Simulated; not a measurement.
# Cu2O4Cs4, r2SCAN +U: a self-consistent calculation at fixed positions

Program: an electronic-structure code (development build), plane waves with its own PAW datasets. The cell matches entry 1536867 of the Crystallography Open Database, at 1.030 times its volume per atom.

## Input

Lengths are in Å, energies in eV and positions fractional. Keys for the starting density, mixing and convergence are left out.

```yaml
crystal:
  lattice:
    - [0.0, 0.0, 14.70290838]
    - [-4.01631064, 4.01631064, 0.0]
    - [2.00815532, 2.00815532, -7.35145419]
  atoms:
    - { symbol: Cu, position: [0.0, 0.0, 0.0], spin: 1.0 }
    - { symbol: Cu, position: [0.5, 0.5, 0.0], spin: -1.0 }
    - { symbol: O, position: [0.25, 0.75, 0.5], spin: 0.0 }
    - { symbol: O, position: [0.75, 0.25, 0.5], spin: 0.0 }
    - { symbol: O, position: [0.25, 0.25, 0.5], spin: 0.0 }
    - { symbol: O, position: [0.75, 0.75, 0.5], spin: 0.0 }
    - { symbol: Cs, position: [0.0, 0.25, 0.5], spin: 0.0 }
    - { symbol: Cs, position: [0.5, 0.75, 0.5], spin: 0.0 }
    - { symbol: Cs, position: [0.0, 0.75, 0.5], spin: 0.0 }
    - { symbol: Cs, position: [0.5, 0.25, 0.5], spin: 0.0 }
kpoints:
  mp_grid: { grid: [4, 3, 6], shift: [0.5, 0.0, 0.0] }
magnetization:
  spin_polarized: true
scf:
  occupations: { method: gaussian, width: 0.1078 }
hamiltonian:
  pseudopotentials: { kind: paw }
  xc: r2scan
  hubbard:
    projectors: all-electron-ortho-atomic
    sites: [{ species: Cu, l: d, u: 4.03, j: 0.78 }]
basis:
  ecutwfc: 500
```

## Result

- Free energy: -38260.3631 eV per cell, -3826.0363 eV per atom (its zero depends on the PAW datasets)
- Energy extrapolated to zero smearing: -38260.3556 eV per cell
- Valence electrons: 98
- k-points at the start of the run: 24
- Spin: collinear
- Total spin moment of the cell: about 2.1 μB

Electrons near each atom are the smooth valence density's integral over a sphere (radii in Å: Cu 1.40, O 0.95, Cs 1.40). The spheres may overlap, only waves up to 11 Å⁻¹ are summed, and the values aren't ionic charges. The spin moments are the program's own, from other spheres that don't overlap.

| Atom | Electrons | Spin moment, μB |
|---|---|---|
| Cu 1 | 18.56 | 0.59 |
| Cu 2 | 18.54 | -0.60 |
| O 3 | 5.44 | 0.52 |
| O 4 | 5.44 | 0.52 |
| O 5 | 5.44 | 0.52 |
| O 6 | 5.44 | 0.52 |
| Cs 7 | 7.01 | 0.00 |
| Cs 8 | 7.01 | 0.00 |
| Cs 9 | 7.01 | 0.00 |
| Cs 10 | 7.01 | 0.00 |

Long-wave Fourier components of the smooth valence density, as its integral over the cell times exp(-iG·r), in electrons:

| h k l | d, Å | Re | Im |
|---|---|---|---|
| 2 0 -1 | 7.351 | 30.5 | 0.00 |
| 1 1 0 | 3.874 | 31.5 | 0.00 |
| 1 1 -1 | 3.874 | 31.5 | 0.00 |
| 1 -1 0 | 3.874 | 31.5 | 0.00 |
| 1 -1 -1 | 3.874 | 31.5 | 0.00 |
| 4 0 -2 | 3.676 | 68.5 | 0.00 |
| 3 1 -1 | 3.107 | 29.2 | 0.00 |
| 3 -1 -1 | 3.107 | 29.2 | 0.00 |
| 3 1 -2 | 3.107 | 29.2 | 0.00 |
| 3 -1 -2 | 3.107 | 29.2 | 0.00 |
| 0 0 1 | 2.840 | 0.80 | 0.00 |
| 0 2 0 | 2.840 | 0.85 | 0.00 |
| 2 0 0 | 2.649 | 19.5 | 0.00 |
| 2 0 -2 | 2.649 | 19.5 | 0.00 |

This state isn't known to be the ground state.
